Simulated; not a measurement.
# AlLiGe, r2SCAN: a self-consistent calculation at fixed positions

Program: an electronic-structure code (development build), plane waves with its own PAW datasets. The cell is a known structure type with other elements put in, then strained and with its atoms displaced. It was generated, and needn't be a real material.

## Input

Lengths are in Å, energies in eV and positions fractional. Keys for the starting density, mixing and convergence are left out.

```yaml
crystal:
  lattice:
    - [-0.032273, 2.986495, 3.019728]
    - [3.042854, -0.027677, 3.015132]
    - [3.063, 3.002045, -0.047823]
  atoms:
    - { symbol: Al, position: [0.073419, 0.914741, 0.091328] }
    - { symbol: Li, position: [0.51888, 0.499352, 0.511962] }
    - { symbol: Ge, position: [0.258087, 0.236245, 0.3412] }
kpoints:
  mp_grid: { grid: [5, 5, 5], shift: [0.0, 0.0, 0.0] }
magnetization:
  spin_polarized: false
scf:
  occupations: { method: tetrahedron }
  lower_state_search: "off"
hamiltonian:
  pseudopotentials: { kind: paw }
  xc: r2scan
basis:
  ecutwfc: 500
```

## Result

- Free energy: -5049.0266 eV per cell, -1683.0089 eV per atom (its zero depends on the PAW datasets)
- Valence electrons: 20
- k-points at the start of the run: 63
- Spin: not polarised

Electrons near each atom are the smooth valence density's integral over a sphere (radii in Å: Al 1.40, Li 1.40, Ge 1.40). The spheres may overlap, only waves up to 11 Å⁻¹ are summed, and the values aren't ionic charges.

| Atom | Electrons |
|---|---|
| Al 1 | 2.01 |
| Li 2 | 2.88 |
| Ge 3 | 13.18 |

Long-wave Fourier components of the smooth valence density, as the integral over the cell of the density times exp(-iG·r), in electrons:

| h k l | d, Å | Re | Im |
|---|---|---|---|
| 0 0 1 | 3.541 | -7.11 | -9.30 |
| 1 0 0 | 3.517 | -1.80 | -10.7 |
| 0 1 0 | 3.511 | -0.37 | -10.2 |
| 1 1 1 | 3.468 | 4.15 | 9.04 |
| 0 1 1 | 3.069 | -6.35 | 4.49 |
| 1 1 0 | 3.041 | -7.49 | -0.53 |
| 1 0 1 | 3.008 | -5.88 | 4.97 |
| 1 0 -1 | 2.179 | 8.27 | 3.79 |
| 0 1 -1 | 2.154 | 7.53 | 4.71 |
| 1 -1 0 | 2.153 | 9.05 | -1.18 |
| 1 1 2 | 2.144 | 4.84 | -7.18 |
| 1 2 1 | 2.142 | 8.22 | -3.59 |
| 2 1 1 | 2.123 | 7.71 | -4.62 |
| 0 1 2 | 1.855 | 4.38 | 3.57 |

This state isn't known to be the ground state.
